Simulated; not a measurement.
# Ni12Y6C2K2, r2SCAN: a self-consistent calculation at fixed positions

Program: an electronic-structure code (development build), plane waves with its own PAW datasets. The cell is a stack of two films. It was generated, and needn't be a real material.

## Input

Lengths are in Å, energies in eV and positions fractional. Keys for the starting density, mixing and convergence are left out.

```yaml
crystal:
  lattice:
    - [4.777412, 0.0028, 0.033423]
    - [2.307835, 4.167689, 0.074864]
    - [0.149343, 0.299731, 21.284938]
  atoms:
    - { symbol: Ni, position: [0.040518, 0.896179, 0.181721] }
    - { symbol: Ni, position: [0.346093, 0.245109, 0.409445] }
    - { symbol: Ni, position: [0.670432, 0.595568, 0.639183] }
    - { symbol: Ni, position: [0.840206, 0.758949, 0.07281] }
    - { symbol: Ni, position: [0.215203, 0.069621, 0.29389] }
    - { symbol: Ni, position: [0.519248, 0.417436, 0.518077] }
    - { symbol: Ni, position: [0.027037, 0.427054, 0.182927] }
    - { symbol: Ni, position: [0.350381, 0.746207, 0.400574] }
    - { symbol: Ni, position: [0.680779, 0.078648, 0.633542] }
    - { symbol: Ni, position: [0.538264, 0.914289, 0.187659] }
    - { symbol: Ni, position: [0.878437, 0.25811, 0.404922] }
    - { symbol: Ni, position: [0.178372, 0.59035, 0.629234] }
    - { symbol: "Y", position: [0.185992, 0.076759, 0.043366] }
    - { symbol: "Y", position: [0.523182, 0.384336, 0.26518] }
    - { symbol: "Y", position: [0.859033, 0.761403, 0.495154] }
    - { symbol: "Y", position: [0.525229, 0.396515, 0.097607] }
    - { symbol: "Y", position: [0.829125, 0.742402, 0.326582] }
    - { symbol: "Y", position: [0.180893, 0.080129, 0.556834] }
    - { symbol: C, position: [0.218066, 0.206655, 0.873871] }
    - { symbol: C, position: [0.870325, 0.873817, 0.715574] }
    - { symbol: K, position: [0.857444, 0.831291, 0.953657] }
    - { symbol: K, position: [0.571225, 0.504303, 0.793469] }
kpoints:
  mp_grid: { grid: [4, 4, 1], shift: [0.5, 0.0, 0.0] }
magnetization:
  spin_polarized: false
scf:
  occupations: { method: fermi_dirac }
  lower_state_search: "off"
hamiltonian:
  pseudopotentials: { kind: paw }
  xc: r2scan
basis:
  ecutwfc: 500
```

## Result

- Free energy: -96880.7281 eV per cell, -4403.6695 eV per atom (its zero depends on the PAW datasets)
- Energy extrapolated to zero smearing: -96880.3924 eV per cell
- Valence electrons: 308
- k-points at the start of the run: 8
- Spin: not polarised

Electrons near each atom are the smooth valence density's integral over a sphere (radii in Å: Ni 1.38, Y 1.40, C 1.06, K 1.40). The spheres may overlap, only waves up to 11 Å⁻¹ are summed, and the values aren't ionic charges.

| Atom | Electrons |
|---|---|
| Ni 1 | 17.78 |
| Ni 2 | 17.79 |
| Ni 3 | 17.55 |
| Ni 4 | 17.79 |
| Ni 5 | 17.76 |
| Ni 6 | 17.65 |
| Ni 7 | 17.78 |
| Ni 8 | 17.76 |
| Ni 9 | 17.87 |
| Ni 10 | 17.79 |
| Ni 11 | 17.80 |
| Ni 12 | 17.67 |
| Y 13 | 8.99 |
| Y 14 | 9.04 |
| Y 15 | 8.99 |
| Y 16 | 9.04 |
| Y 17 | 9.06 |
| Y 18 | 9.00 |
| C 19 | 3.04 |
| C 20 | 3.21 |
| K 21 | 7.96 |
| K 22 | 7.79 |

Long-wave Fourier components of the smooth valence density, as its integral over the cell times exp(-iG·r), in electrons:

| h k l | d, Å | Re | Im |
|---|---|---|---|
| 0 0 1 | 21.277 | -60.0 | -70.5 |
| 0 0 2 | 10.639 | 1.11 | -50.2 |
| 0 0 3 | 7.092 | 5.05 | -1.45 |
| 0 0 4 | 5.319 | -52.9 | 27.3 |
| 0 0 5 | 4.255 | 53.0 | -27.4 |
| 1 0 0 | 4.178 | -1.93 | 3.94 |
| 0 1 0 | 4.165 | 1.70 | 9.32 |
| 1 1 0 | 4.110 | -6.11 | 5.92 |
| 0 1 1 | 4.109 | 14.2 | -4.38 |
| 1 0 -1 | 4.101 | 55.9 | 29.1 |
| 1 0 1 | 4.099 | 3.08 | -6.39 |
| 0 1 -1 | 4.066 | 26.7 | 51.7 |
| 1 1 1 | 4.055 | -52.3 | 21.4 |
| 1 1 -1 | 4.015 | -5.44 | -14.9 |

This state isn't known to be the ground state.
